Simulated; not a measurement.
# InAsO4, PBE0: a self-consistent calculation at fixed positions

Program: an electronic-structure code (development build), plane waves with its own PAW datasets. The cell is a known structure type with other elements put in, then strained and with its atoms displaced. It was generated, and needn't be a real material.

## Input

Lengths are in Å, energies in eV and positions fractional. Keys for the starting density, mixing and convergence are left out.

```yaml
crystal:
  lattice:
    - [-2.616401, 2.593438, 3.54806]
    - [2.585363, -2.605099, 3.533761]
    - [2.604924, 2.593623, -3.556665]
  atoms:
    - { symbol: In, position: [0.997333, 0.991138, 0.006803] }
    - { symbol: As, position: [0.266783, 0.73626, 0.526108] }
    - { symbol: O, position: [0.384856, 0.317704, 0.513706] }
    - { symbol: O, position: [0.634408, 0.113137, 0.006429] }
    - { symbol: O, position: [0.833553, 0.870626, 0.498422] }
    - { symbol: O, position: [0.088991, 0.588249, 0.967617] }
kpoints:
  mp_grid: { grid: [3, 3, 3], shift: [0, 0, 0] }
magnetization:
  spin_polarized: false
scf:
  occupations: { method: methfessel_paxton, width: 0.151 }
hamiltonian:
  pseudopotentials: { kind: paw }
  xc: pbe0
basis:
  ecutwfc: 420
```

## Result

The hybrid ran on the mesh above. Its free energy and density were then corrected to a 4×4×5 mesh, by adding the change that a PBE run showed between the two meshes.

- Free energy: -12717.2008 eV per cell, -2119.5335 eV per atom (its zero depends on the PAW datasets)
- Valence electrons: 52
- k-points at the start of the run: 14
- Spin: not polarised

Electrons near each atom are the smooth valence density's integral over a sphere (radii in Å: In 1.40, As 1.40, O 0.95). The spheres may overlap, only waves up to 11 Å⁻¹ are summed, and the values aren't ionic charges.

| Atom | Electrons |
|---|---|
| In 1 | 11.95 |
| As 2 | 13.60 |
| O 3 | 5.47 |
| O 4 | 5.56 |
| O 5 | 5.43 |
| O 6 | 5.45 |

Long-wave Fourier components of the smooth valence density, as its integral over the cell times exp(-iG·r), in electrons:

| h k l | d, Å | Re | Im |
|---|---|---|---|
| 1 0 -1 | 4.204 | 9.67 | 11.5 |
| 0 1 -1 | 4.191 | 10.5 | -8.72 |
| 1 0 0 | 4.178 | 7.72 | -9.07 |
| 0 1 0 | 4.169 | 9.17 | 10.3 |
| 1 -1 0 | 3.677 | -2.42 | 1.52 |
| 0 0 1 | 3.661 | -2.04 | 2.57 |
| 1 1 -1 | 3.541 | -0.55 | -0.20 |
| 1 -1 -1 | 2.595 | 0.01 | 1.39 |
| 1 -1 1 | 2.594 | -0.34 | -2.72 |
| 1 1 -2 | 2.556 | 11.6 | 18.8 |
| 2 0 -1 | 2.555 | 17.8 | -14.9 |
| 0 2 -1 | 2.546 | 19.6 | -10.3 |
| 1 1 0 | 2.534 | 11.3 | 15.1 |
| 2 -1 -1 | 2.213 | 6.07 | -10.1 |

This state isn't known to be the ground state.
